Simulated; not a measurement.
# Tl4Zr8, r2SCAN: a self-consistent calculation at fixed positions

Program: an electronic-structure code (development build), plane waves with its own PAW datasets. The cell is disordered. It was generated, and needn't be a real material.

## Input

Lengths are in Å, energies in eV and positions fractional. Keys for the starting density, mixing and convergence are left out.

```yaml
crystal:
  lattice:
    - [6.27518, 0.134038, -0.667726]
    - [1.050293, 7.101259, -0.020012]
    - [-0.603364, -0.445546, 6.210313]
  atoms:
    - { symbol: Tl, position: [0.453733, 0.082308, 0.930427] }
    - { symbol: Tl, position: [0.249294, 0.486868, 0.32879] }
    - { symbol: Tl, position: [0.769441, 0.199739, 0.229125] }
    - { symbol: Tl, position: [0.136698, 0.965645, 0.309199] }
    - { symbol: Zr, position: [0.018652, 0.068763, 0.717361] }
    - { symbol: Zr, position: [0.112937, 0.465814, 0.797376] }
    - { symbol: Zr, position: [0.841694, 0.813863, 0.966747] }
    - { symbol: Zr, position: [0.467199, 0.755043, 0.603265] }
    - { symbol: Zr, position: [0.672336, 0.412609, 0.858839] }
    - { symbol: Zr, position: [0.880203, 0.726636, 0.433506] }
    - { symbol: Zr, position: [0.398399, 0.730085, 0.056704] }
    - { symbol: Zr, position: [0.488393, 0.149913, 0.504316] }
kpoints:
  mp_grid: { grid: [3, 3, 3], shift: [0.5, 0.5, 0.5] }
magnetization:
  spin_polarized: false
scf:
  occupations: { method: fermi_dirac }
  lower_state_search: "off"
hamiltonian:
  pseudopotentials: { kind: paw }
  xc: r2scan
basis:
  ecutwfc: 500
```

## Result

- Free energy: -79388.3367 eV per cell, -6615.6947 eV per atom (its zero depends on the PAW datasets)
- Energy extrapolated to zero smearing: -79388.1366 eV per cell
- Valence electrons: 148
- k-points at the start of the run: 14
- Spin: not polarised

Electrons near each atom are the smooth valence density's integral over a sphere (radii in Å: Tl 1.40, Zr 1.40). The spheres may overlap, only waves up to 11 Å⁻¹ are summed, and the values aren't ionic charges.

| Atom | Electrons |
|---|---|
| Tl 1 | 11.77 |
| Tl 2 | 11.57 |
| Tl 3 | 11.65 |
| Tl 4 | 11.87 |
| Zr 5 | 10.10 |
| Zr 6 | 10.05 |
| Zr 7 | 10.20 |
| Zr 8 | 10.22 |
| Zr 9 | 10.14 |
| Zr 10 | 10.09 |
| Zr 11 | 10.17 |
| Zr 12 | 10.15 |

Long-wave Fourier components of the smooth valence density, as its integral over the cell times exp(-iG·r), in electrons:

| h k l | d, Å | Re | Im |
|---|---|---|---|
| 0 1 0 | 7.067 | 11.3 | 5.16 |
| 0 0 1 | 6.117 | 1.48 | 1.65 |
| 1 0 0 | 6.109 | -4.19 | -3.96 |
| 1 1 0 | 5.016 | 4.65 | 7.73 |
| 1 0 -1 | 4.806 | -1.28 | 12.6 |
| 0 1 -1 | 4.757 | -4.16 | 3.58 |
| 0 1 1 | 4.503 | 1.12 | -4.33 |
| 1 1 -1 | 4.317 | -8.48 | 9.06 |
| 1 -1 0 | 4.307 | -4.95 | -0.75 |
| 1 0 1 | 3.960 | -8.64 | 3.69 |
| 1 -1 -1 | 3.702 | -6.31 | -1.92 |
| 1 1 1 | 3.552 | 11.2 | -15.4 |
| 0 2 0 | 3.534 | -0.66 | -8.05 |
| 1 -1 1 | 3.365 | -4.95 | 3.60 |

This state isn't known to be the ground state.
